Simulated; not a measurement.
# O4Ag4K4, r2SCAN: a self-consistent calculation at fixed positions

Program: an electronic-structure code (development build), plane waves with its own PAW datasets. The cell is a known structure type with other elements put in, at an estimated volume. It was generated, and needn't be a real material.

## Input

Lengths are in Å, energies in eV and positions fractional. Keys for the starting density, mixing and convergence are left out.

```yaml
crystal:
  lattice:
    - [0.0, 0.0, 5.618926]
    - [4.892307, -4.892307, 2.809463]
    - [4.892307, 4.892307, -2.809463]
  atoms:
    - { symbol: O, position: [0.242, 0.7836, 0.7836] }
    - { symbol: O, position: [0.9744, 0.7836, 0.2164] }
    - { symbol: O, position: [0.242, 0.2164, 0.2164] }
    - { symbol: O, position: [0.5416, 0.2164, 0.7836] }
    - { symbol: Ag, position: [0.1048, 0.5, 0.2096] }
    - { symbol: Ag, position: [0.3952, 0.2096, 0.5] }
    - { symbol: Ag, position: [0.3952, 0.5, 0.7904] }
    - { symbol: Ag, position: [0.1048, 0.7904, 0.5] }
    - { symbol: K, position: [0.7554, 0.1851, 0.1851] }
    - { symbol: K, position: [0.0595, 0.1851, 0.8149] }
    - { symbol: K, position: [0.7554, 0.8149, 0.8149] }
    - { symbol: K, position: [0.4297, 0.8149, 0.1851] }
kpoints:
  mp_grid: { grid: [4, 3, 3], shift: [0.0, 0.5, 0.5] }
magnetization:
  spin_polarized: false
scf:
  occupations: { method: fermi_dirac }
  lower_state_search: "off"
hamiltonian:
  pseudopotentials: { kind: paw }
  xc: r2scan
basis:
  ecutwfc: 500
```

## Result

- Free energy: -38859.7011 eV per cell, -3238.3084 eV per atom (its zero depends on the PAW datasets)
- Energy extrapolated to zero smearing: -38859.7011 eV per cell
- Valence electrons: 136
- k-points at the start of the run: 14
- Spin: not polarised

Electrons near each atom are the smooth valence density's integral over a sphere (radii in Å: O 0.95, Ag 1.40, K 1.40). The spheres may overlap, only waves up to 11 Å⁻¹ are summed, and the values aren't ionic charges.

| Atom | Electrons |
|---|---|
| O 1 | 5.69 |
| O 2 | 5.69 |
| O 3 | 5.69 |
| O 4 | 5.69 |
| Ag 5 | 18.43 |
| Ag 6 | 18.43 |
| Ag 7 | 18.43 |
| Ag 8 | 18.43 |
| K 9 | 7.85 |
| K 10 | 7.85 |
| K 11 | 7.85 |
| K 12 | 7.85 |

Long-wave Fourier components of the smooth valence density, as its integral over the cell times exp(-iG·r), in electrons:

| h k l | d, Å | Re | Im |
|---|---|---|---|
| 0 0 1 | 6.919 | -8.76 | 0.00 |
| 0 1 0 | 6.919 | -8.76 | 0.00 |
| 0 1 1 | 4.892 | -10.9 | 0.00 |
| 0 1 -1 | 4.892 | -10.9 | 0.00 |
| 1 0 0 | 4.873 | 1.33 | -39.8 |
| 1 0 -1 | 4.873 | 1.33 | 39.8 |
| 1 1 0 | 4.873 | 1.33 | 39.8 |
| 1 1 -1 | 4.873 | 1.33 | -39.8 |
| 0 0 2 | 3.459 | -29.9 | 0.00 |
| 0 2 0 | 3.459 | -29.9 | 0.00 |
| 1 0 1 | 3.452 | -0.46 | -7.21 |
| 1 0 -2 | 3.452 | -0.46 | 7.21 |
| 1 1 1 | 3.452 | -0.46 | 7.21 |
| 1 1 -2 | 3.452 | -0.46 | -7.21 |

This state isn't known to be the ground state.
